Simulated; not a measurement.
# TlCs2F6Bi, r2SCAN with spin-orbit coupling: a self-consistent calculation at fixed positions

Program: an electronic-structure code (development build), plane waves with its own PAW datasets. The cell is strained, with displaced atoms. It was generated, and needn't be a real material.

## Input

Lengths are in Å, energies in eV and positions fractional. Keys for the starting density, mixing and convergence are left out.

```yaml
crystal:
  lattice:
    - [-0.038568, 4.751074, 4.779414]
    - [4.87543, -0.02749, 4.768337]
    - [4.934457, 4.799023, -0.086517]
  atoms:
    - { symbol: Tl, position: [0.506931, 0.48098, 0.51424] }
    - { symbol: Cs, position: [0.238508, 0.244854, 0.205076] }
    - { symbol: Cs, position: [0.765207, 0.766775, 0.757673] }
    - { symbol: F, position: [0.764818, 0.268311, 0.225223] }
    - { symbol: F, position: [0.188162, 0.760913, 0.239386] }
    - { symbol: F, position: [0.200242, 0.742673, 0.73191] }
    - { symbol: F, position: [0.767089, 0.26401, 0.743959] }
    - { symbol: F, position: [0.222982, 0.231854, 0.765561] }
    - { symbol: F, position: [0.704366, 0.77899, 0.241592] }
    - { symbol: Bi, position: [0.994798, 0.978566, 0.032677] }
kpoints:
  mp_grid: { grid: [3, 3, 3], shift: [0.5, 0.5, 0.0] }
magnetization:
  noncollinear: true
  spin_orbit: true
scf:
  occupations: { method: cold, width: 0.0588 }
hamiltonian:
  pseudopotentials: { kind: paw_fr }
  xc: r2scan
basis:
  ecutwfc: 500
```

## Result

- Free energy: -40013.8460 eV per cell, -4001.3846 eV per atom (its zero depends on the PAW datasets)
- Energy extrapolated to zero smearing: -40013.8460 eV per cell
- Valence electrons: 88
- k-points at the start of the run: 14
- Spin: spinor wavefunctions, with every site's spin moment under 0.01 μB

Electrons near each atom are the smooth valence density's integral over a sphere (radii in Å: Tl 1.40, Cs 1.40, F 0.96, Bi 1.40). The spheres may overlap, only waves up to 11 Å⁻¹ are summed, and the values aren't ionic charges.

| Atom | Electrons |
|---|---|
| Tl 1 | 11.24 |
| Cs 2 | 6.67 |
| Cs 3 | 6.68 |
| F 4 | 6.68 |
| F 5 | 6.79 |
| F 6 | 6.68 |
| F 7 | 6.69 |
| F 8 | 6.68 |
| F 9 | 6.69 |
| Bi 10 | 12.74 |

Long-wave Fourier components of the smooth valence density, as its integral over the cell times exp(-iG·r), in electrons:

| h k l | d, Å | Re | Im |
|---|---|---|---|
| 0 0 1 | 5.666 | 4.57 | -1.01 |
| 1 0 0 | 5.590 | 7.47 | 1.49 |
| 0 1 0 | 5.576 | 2.84 | 0.16 |
| 1 1 1 | 5.532 | -2.30 | -0.74 |
| 0 1 1 | 4.923 | 23.1 | -3.73 |
| 1 1 0 | 4.816 | 22.0 | 2.34 |
| 1 0 1 | 4.788 | 22.6 | -0.81 |
| 1 0 -1 | 3.478 | 12.7 | -0.17 |
| 1 1 2 | 3.439 | 12.8 | -5.56 |
| 1 -1 0 | 3.426 | 12.5 | -3.10 |
| 0 1 -1 | 3.422 | 11.9 | 3.05 |
| 1 2 1 | 3.409 | 12.3 | -1.16 |
| 2 1 1 | 3.369 | 12.6 | -3.75 |
| 0 1 2 | 2.979 | -0.78 | -2.09 |

This state isn't known to be the ground state.
